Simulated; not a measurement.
# K2, revPBE0: a self-consistent calculation at fixed positions

Program: an electronic-structure code (development build), plane waves with its own PAW datasets. The system is an isolated atom, molecule or cluster in a periodic box.

## Input

Lengths are in Å, energies in eV and positions fractional. Keys for the starting density, mixing and convergence are left out.

```yaml
crystal:
  lattice:
    - [14.468534, 0.0, 0.0]
    - [0.0, 11.176601, 0.0]
    - [0.0, 0.0, 11.114099]
  atoms:
    - { symbol: K, position: [0.372552384, 0.452915017, 0.45738389], spin: 1.0 }
    - { symbol: K, position: [0.627447616, 0.547084983, 0.54261611], spin: 1.0 }
kpoints:
  mp_grid: { grid: [1, 1, 1], shift: [0, 0, 0] }
magnetization:
  spin_polarized: true
scf:
  occupations: { method: gaussian, width: 0.0127 }
hamiltonian:
  pseudopotentials: { kind: paw }
  xc: revpbe0
basis:
  ecutwfc: 420
```

## Result

- Free energy: -3081.4101 eV per cell, -1540.7050 eV per atom (its zero depends on the PAW datasets)
- Valence electrons: 18
- k-points at the start of the run: 1
- Spin: collinear, with every site's spin moment under 0.01 μB

Electrons near each atom are the smooth valence density's integral over a sphere (radii in Å: K 1.40). The spheres may overlap, only waves up to 11 Å⁻¹ are summed, and the values aren't ionic charges.

| Atom | Electrons |
|---|---|
| K 1 | 7.80 |
| K 2 | 7.80 |

Long-wave Fourier components of the smooth valence density, as its integral over the cell times exp(-iG·r), in electrons:

| h k l | d, Å | Re | Im |
|---|---|---|---|
| 1 0 0 | 14.469 | -12.3 | 0.00 |
| 0 1 0 | 11.177 | -16.1 | 0.00 |
| 0 0 1 | 11.114 | -16.2 | 0.00 |
| 1 1 0 | 8.845 | 7.69 | 0.00 |
| 1 -1 0 | 8.845 | 14.2 | 0.00 |
| 1 0 1 | 8.814 | 8.07 | 0.00 |
| 1 0 -1 | 8.814 | 14.0 | 0.00 |
| 0 1 1 | 7.881 | 13.4 | 0.00 |
| 0 1 -1 | 7.881 | 15.8 | 0.00 |
| 2 0 0 | 7.234 | -0.03 | 0.00 |
| 1 1 1 | 6.921 | -3.44 | 0.00 |
| 1 1 -1 | 6.921 | -10.5 | 0.00 |
| 1 -1 1 | 6.921 | -11.1 | 0.00 |
| 1 -1 -1 | 6.921 | -14.9 | 0.00 |

This state isn't known to be the ground state.
